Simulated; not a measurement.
# Fe4As2, r2SCAN: a self-consistent calculation at fixed positions

Program: an electronic-structure code (development build), plane waves with its own PAW datasets. The cell matches entry 1011298 of the Crystallography Open Database, at 1.040 times its volume per atom.

## Input

Lengths are in Å, energies in eV and positions fractional. Keys for the starting density, mixing and convergence are left out.

```yaml
crystal:
  lattice:
    - [3.67497908, 0.0, 0.0]
    - [0.0, 3.67497908, 0.0]
    - [0.0, 0.0, 6.0520127]
  atoms:
    - { symbol: Fe, position: [0.0, 0.0, 0.0] }
    - { symbol: Fe, position: [0.5, 0.5, 0.0] }
    - { symbol: Fe, position: [0.0, 0.5, 0.33] }
    - { symbol: Fe, position: [0.5, 0.0, 0.67] }
    - { symbol: As, position: [0.0, 0.5, 0.735] }
    - { symbol: As, position: [0.5, 0.0, 0.265] }
kpoints:
  mp_grid: { grid: [5, 5, 3], shift: [0.0, 0.0, 0.5] }
magnetization:
  spin_polarized: false
scf:
  occupations: { method: gaussian, width: 0.137 }
  lower_state_search: "off"
hamiltonian:
  pseudopotentials: { kind: paw }
  xc: r2scan
basis:
  ecutwfc: 500
```

## Result

- Free energy: -27669.2621 eV per cell, -4611.5437 eV per atom (its zero depends on the PAW datasets)
- Energy extrapolated to zero smearing: -27669.1880 eV per cell
- Valence electrons: 94
- k-points at the start of the run: 12
- Spin: not polarised

Electrons near each atom are the smooth valence density's integral over a sphere (radii in Å: Fe 1.40, As 1.40). The spheres may overlap, only waves up to 11 Å⁻¹ are summed, and the values aren't ionic charges.

| Atom | Electrons |
|---|---|
| Fe 1 | 16.08 |
| Fe 2 | 16.08 |
| Fe 3 | 15.59 |
| Fe 4 | 15.59 |
| As 5 | 14.46 |
| As 6 | 14.46 |

Long-wave Fourier components of the smooth valence density, as its integral over the cell times exp(-iG·r), in electrons:

| h k l | d, Å | Re | Im |
|---|---|---|---|
| 0 0 1 | 6.052 | 12.7 | 0.00 |
| 0 1 1 | 3.141 | 0.00 | 0.04 |
| 0 1 -1 | 3.141 | 0.00 | -0.04 |
| 1 0 1 | 3.141 | 0.00 | -0.04 |
| 1 0 -1 | 3.141 | 0.00 | 0.04 |
| 0 0 2 | 3.026 | -9.08 | 0.00 |
| 1 1 0 | 2.599 | -18.1 | 0.00 |
| 1 -1 0 | 2.599 | -18.1 | 0.00 |
| 1 1 1 | 2.388 | 30.6 | 0.00 |
| 1 1 -1 | 2.388 | 30.6 | 0.00 |
| 1 -1 1 | 2.388 | 30.6 | 0.00 |
| 1 -1 -1 | 2.388 | 30.6 | 0.00 |
| 0 1 2 | 2.336 | 0.00 | -13.2 |
| 0 1 -2 | 2.336 | 0.00 | 13.2 |

This state isn't known to be the ground state.
